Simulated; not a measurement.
# K3H3As2, PBE: a self-consistent calculation at fixed positions

Program: an electronic-structure code (development build), plane waves with its own PAW datasets. The cell is a known structure type with other elements put in, then strained and with its atoms displaced. It was generated, and needn't be a real material.

## Input

Lengths are in Å, energies in eV and positions fractional. Keys for the starting density, mixing and convergence are left out.

```yaml
crystal:
  lattice:
    - [2.702633, 4.632447, -0.122127]
    - [-2.987156, 4.796716, -0.048978]
    - [-2.979223, 1.53629, 6.631037]
  atoms:
    - { symbol: K, position: [0.469296, 0.006716, 0.47795], spin: 0.125 }
    - { symbol: H, position: [0.494244, 0.494955, 0.99609], spin: 0.125 }
    - { symbol: H, position: [0.98683, 0.492277, 0.989545], spin: 0.125 }
    - { symbol: H, position: [0.491443, 0.02205, 0.983976], spin: 0.125 }
    - { symbol: K, position: [0.056005, 0.9196, 0.233304], spin: 0.125 }
    - { symbol: K, position: [0.929735, 0.179177, 0.723777], spin: 0.125 }
    - { symbol: As, position: [0.735182, 0.492646, 0.266017], spin: 0.125 }
    - { symbol: As, position: [0.2429, 0.504691, 0.730151], spin: 0.125 }
kpoints:
  mp_grid: { grid: [4, 4, 3], shift: [0.5, 0.5, 0.0] }
magnetization:
  spin_polarized: true
scf:
  occupations: { method: fermi_dirac, width: 0.0661 }
hamiltonian:
  pseudopotentials: { kind: paw }
  xc: pbe
basis:
  ecutwfc: 420
total_charge: 1.0
```

## Result

- Free energy: -14375.5397 eV per cell, -1796.9425 eV per atom (its zero depends on the PAW datasets)
- Energy extrapolated to zero smearing: -14375.5075 eV per cell
- Valence electrons: 59
- k-points at the start of the run: 24
- Spin: collinear
- Total spin moment of the cell: about 0.8 μB

Electrons near each atom are the smooth valence density's integral over a sphere (radii in Å: K 1.40, H 0.66, As 1.40). The spheres may overlap, only waves up to 11 Å⁻¹ are summed, and the values aren't ionic charges. The spin moments are the program's own, from other spheres that don't overlap.

| Atom | Electrons | Spin moment, μB |
|---|---|---|
| K 1 | 7.81 | 0.01 |
| H 2 | 0.47 | -0.02 |
| H 3 | 0.46 | -0.03 |
| H 4 | 0.46 | -0.02 |
| K 5 | 7.86 | 0.01 |
| K 6 | 7.86 | 0.01 |
| As 7 | 13.68 | 0.17 |
| As 8 | 13.65 | 0.13 |

Long-wave Fourier components of the smooth valence density, as its integral over the cell times exp(-iG·r), in electrons:

| h k l | d, Å | Re | Im |
|---|---|---|---|
| 0 0 1 | 6.618 | -8.30 | -1.02 |
| 0 1 1 | 4.851 | 3.77 | -2.46 |
| 1 1 0 | 4.618 | 5.89 | -4.13 |
| 1 0 0 | 4.568 | 4.34 | -0.75 |
| 0 1 0 | 4.455 | -10.2 | -3.43 |
| 1 0 -1 | 4.348 | -13.8 | -1.39 |
| 1 1 1 | 4.193 | -13.8 | -1.05 |
| 0 1 2 | 3.530 | 18.2 | 2.23 |
| 1 1 -1 | 3.480 | 21.9 | 3.55 |
| 1 0 1 | 3.359 | 21.3 | 2.64 |
| 0 0 2 | 3.309 | -24.1 | -1.61 |
| 1 0 -2 | 3.108 | -10.3 | 2.92 |
| 0 1 -1 | 3.102 | -9.65 | 4.14 |
| 1 1 2 | 2.981 | -11.3 | -1.93 |

This state isn't known to be the ground state.
